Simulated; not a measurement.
# Ga2H2La, r2SCAN: a self-consistent calculation at fixed positions

Program: an electronic-structure code (development build), plane waves with its own PAW datasets. The cell is a known structure type with other elements put in, at an estimated volume, with no exact symmetry. It was generated, and needn't be a real material.

## Input

Lengths are in Å, energies in eV and positions fractional. Keys for the starting density, mixing and convergence are left out.

```yaml
crystal:
  lattice:
    - [2.18498507, 3.87404986, 0.03897235]
    - [-2.21153051, 3.88937554, -0.06024874]
    - [0.10612771, -0.01313859, 4.80344258]
  atoms:
    - { symbol: Ga, position: [0.3083, 0.346682, 0.453579] }
    - { symbol: Ga, position: [0.66444, 0.662379, 0.527584] }
    - { symbol: H, position: [0.363098, 0.327516, 0.089052] }
    - { symbol: H, position: [0.674281, 0.67281, 0.905935] }
    - { symbol: La, position: [0.019099, 0.999528, 0.002576] }
kpoints:
  mp_grid: { grid: [5, 5, 4], shift: [0.0, 0.5, 0.0] }
magnetization:
  spin_polarized: false
scf:
  occupations: { method: fermi_dirac }
  lower_state_search: "off"
hamiltonian:
  pseudopotentials: { kind: paw }
  xc: r2scan
basis:
  ecutwfc: 500
```

## Result

- Free energy: -13879.6281 eV per cell, -2775.9256 eV per atom (its zero depends on the PAW datasets)
- Energy extrapolated to zero smearing: -13879.6018 eV per cell
- Valence electrons: 39
- k-points at the start of the run: 51
- Spin: not polarised

Electrons near each atom are the smooth valence density's integral over a sphere (radii in Å: Ga 1.40, H 0.66, La 1.40). The spheres may overlap, only waves up to 11 Å⁻¹ are summed, and the values aren't ionic charges.

| Atom | Electrons |
|---|---|
| Ga 1 | 12.17 |
| Ga 2 | 12.13 |
| H 3 | 0.66 |
| H 4 | 0.65 |
| La 5 | 8.12 |

Long-wave Fourier components of the smooth valence density, as its integral over the cell times exp(-iG·r), in electrons:

| h k l | d, Å | Re | Im |
|---|---|---|---|
| 0 0 1 | 4.800 | -13.1 | -1.37 |
| 1 1 0 | 3.882 | -5.70 | -1.19 |
| 0 1 0 | 3.834 | -6.37 | 0.34 |
| 1 0 0 | 3.812 | -4.30 | -1.33 |
| 0 1 -1 | 3.058 | 17.4 | -1.09 |
| 1 0 1 | 3.039 | 6.67 | 0.15 |
| 1 1 -1 | 3.026 | 8.33 | -0.26 |
| 1 1 1 | 3.010 | 16.6 | 0.94 |
| 0 1 1 | 2.937 | 8.71 | 0.12 |
| 1 0 -1 | 2.934 | 15.0 | -0.07 |
| 0 0 2 | 2.400 | 17.1 | 1.61 |
| 1 2 0 | 2.236 | 18.1 | 0.07 |
| 2 1 0 | 2.223 | 17.7 | 1.40 |
| 1 -1 0 | 2.197 | 17.6 | 1.31 |

This state isn't known to be the ground state.
